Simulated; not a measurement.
# Li4La4Ti4O16, PBE: a self-consistent calculation at fixed positions

Program: an electronic-structure code (development build), plane waves with its own PAW datasets. The cell is a slab in vacuum. It was generated, and needn't be a real material.

## Input

Lengths are in Å, energies in eV and positions fractional. Keys for the starting density, mixing and convergence are left out.

```yaml
crystal:
  lattice:
    - [12.444267, 0.0, 0.0]
    - [-0.001028, -3.89462, 0.0]
    - [0.0, 0.0, 23.01923174]
  atoms:
    - { symbol: Li, position: [0.005215, 0.062747, 0.45968729] }
    - { symbol: Li, position: [0.003496, 0.088016, 0.62852445] }
    - { symbol: Li, position: [0.007573, 0.518592, 0.37078833] }
    - { symbol: Li, position: [0.00604, 0.51184, 0.54240911] }
    - { symbol: La, position: [0.359416, 0.480437, 0.45601079] }
    - { symbol: La, position: [0.382248, 0.555534, 0.62445719] }
    - { symbol: La, position: [0.611721, 0.994121, 0.38143768] }
    - { symbol: La, position: [0.586807, 0.025349, 0.55168758] }
    - { symbol: Ti, position: [0.790057, 0.541596, 0.46509494] }
    - { symbol: Ti, position: [0.793843, 0.511237, 0.62857197] }
    - { symbol: Ti, position: [0.202813, 0.974211, 0.3799895] }
    - { symbol: Ti, position: [0.193639, 0.987247, 0.54686998] }
    - { symbol: O, position: [0.734449, 0.013999, 0.44297853] }
    - { symbol: O, position: [0.774203, 0.047226, 0.61598792] }
    - { symbol: O, position: [0.749184, 0.490518, 0.37796189] }
    - { symbol: O, position: [0.744994, 0.532073, 0.53981273] }
    - { symbol: O, position: [0.262655, 0.558641, 0.37225212] }
    - { symbol: O, position: [0.255861, 0.50434, 0.54065809] }
    - { symbol: O, position: [0.240493, 0.001638, 0.45859654] }
    - { symbol: O, position: [0.2691, 0.007397, 0.62314092] }
    - { symbol: O, position: [0.586589, 0.491464, 0.45390234] }
    - { symbol: O, position: [0.553305, 0.569692, 0.63074354] }
    - { symbol: O, position: [0.416095, 0.99684, 0.36925646] }
    - { symbol: O, position: [0.399846, 0.995553, 0.54224528] }
    - { symbol: O, position: [0.951683, 0.541609, 0.46631547] }
    - { symbol: O, position: [0.944839, 0.49614, 0.62742307] }
    - { symbol: O, position: [0.058195, 0.971516, 0.37374853] }
    - { symbol: O, position: [0.047999, 0.992659, 0.53931132] }
kpoints:
  mp_grid: { grid: [2, 5, 1], shift: [0.5, 0.5, 0.0] }
magnetization:
  spin_polarized: false
scf:
  occupations: { method: fermi_dirac, width: 0.0297 }
  lower_state_search: "off"
hamiltonian:
  pseudopotentials: { kind: paw }
  xc: pbe
efield:
  axis: 3
  dipole_correction: true
  amplitude: -0.17
basis:
  ecutwfc: 420
```

## Result

- Free energy: -44928.2871 eV per cell, -1604.5817 eV per atom (its zero depends on the PAW datasets)
- Energy extrapolated to zero smearing: -44928.2690 eV per cell
- Valence electrons: 200
- k-points at the start of the run: 5
- Spin: not polarised

Electrons near each atom are the smooth valence density's integral over a sphere (radii in Å: Li 1.40, La 1.40, Ti 1.40, O 0.95). The spheres may overlap, only waves up to 11 Å⁻¹ are summed, and the values aren't ionic charges.

| Atom | Electrons |
|---|---|
| Li 1 | 3.33 |
| Li 2 | 3.27 |
| Li 3 | 2.90 |
| Li 4 | 3.54 |
| La 5 | 8.27 |
| La 6 | 8.43 |
| La 7 | 8.35 |
| La 8 | 8.13 |
| Ti 9 | 11.45 |
| Ti 10 | 11.36 |
| Ti 11 | 11.95 |
| Ti 12 | 11.49 |
| O 13 | 5.71 |
| O 14 | 5.65 |
| O 15 | 5.54 |
| O 16 | 5.69 |
| O 17 | 5.69 |
| O 18 | 5.69 |
| O 19 | 5.74 |
| O 20 | 5.66 |
| O 21 | 5.54 |
| O 22 | 5.62 |
| O 23 | 5.48 |
| O 24 | 5.61 |
| O 25 | 5.64 |
| O 26 | 5.65 |
| O 27 | 5.68 |
| O 28 | 5.70 |

Long-wave Fourier components of the smooth valence density, as the integral over the cell of the density times exp(-iG·r), in electrons:

| h k l | d, Å | Re | Im |
|---|---|---|---|
| 0 0 1 | 23.019 | -166 | 1.26 |
| 1 0 0 | 12.444 | -4.96 | -4.34 |
| 0 0 2 | 11.510 | 82.8 | -1.34 |
| 1 0 1 | 10.947 | -4.39 | 3.81 |
| 1 0 -1 | 10.947 | 11.3 | 3.52 |
| 1 0 2 | 8.450 | 8.01 | -2.37 |
| 1 0 -2 | 8.450 | -8.08 | -1.74 |
| 0 0 3 | 7.673 | 1.58 | 0.35 |
| 1 0 3 | 6.531 | -1.44 | 0.95 |
| 1 0 -3 | 6.531 | -4.91 | -0.01 |
| 2 0 0 | 6.222 | -34.7 | 2.29 |
| 2 0 1 | 6.007 | 16.0 | 1.97 |
| 2 0 -1 | 6.007 | 43.2 | -3.63 |
| 0 0 4 | 5.755 | -46.1 | 0.59 |

This state isn't known to be the ground state.
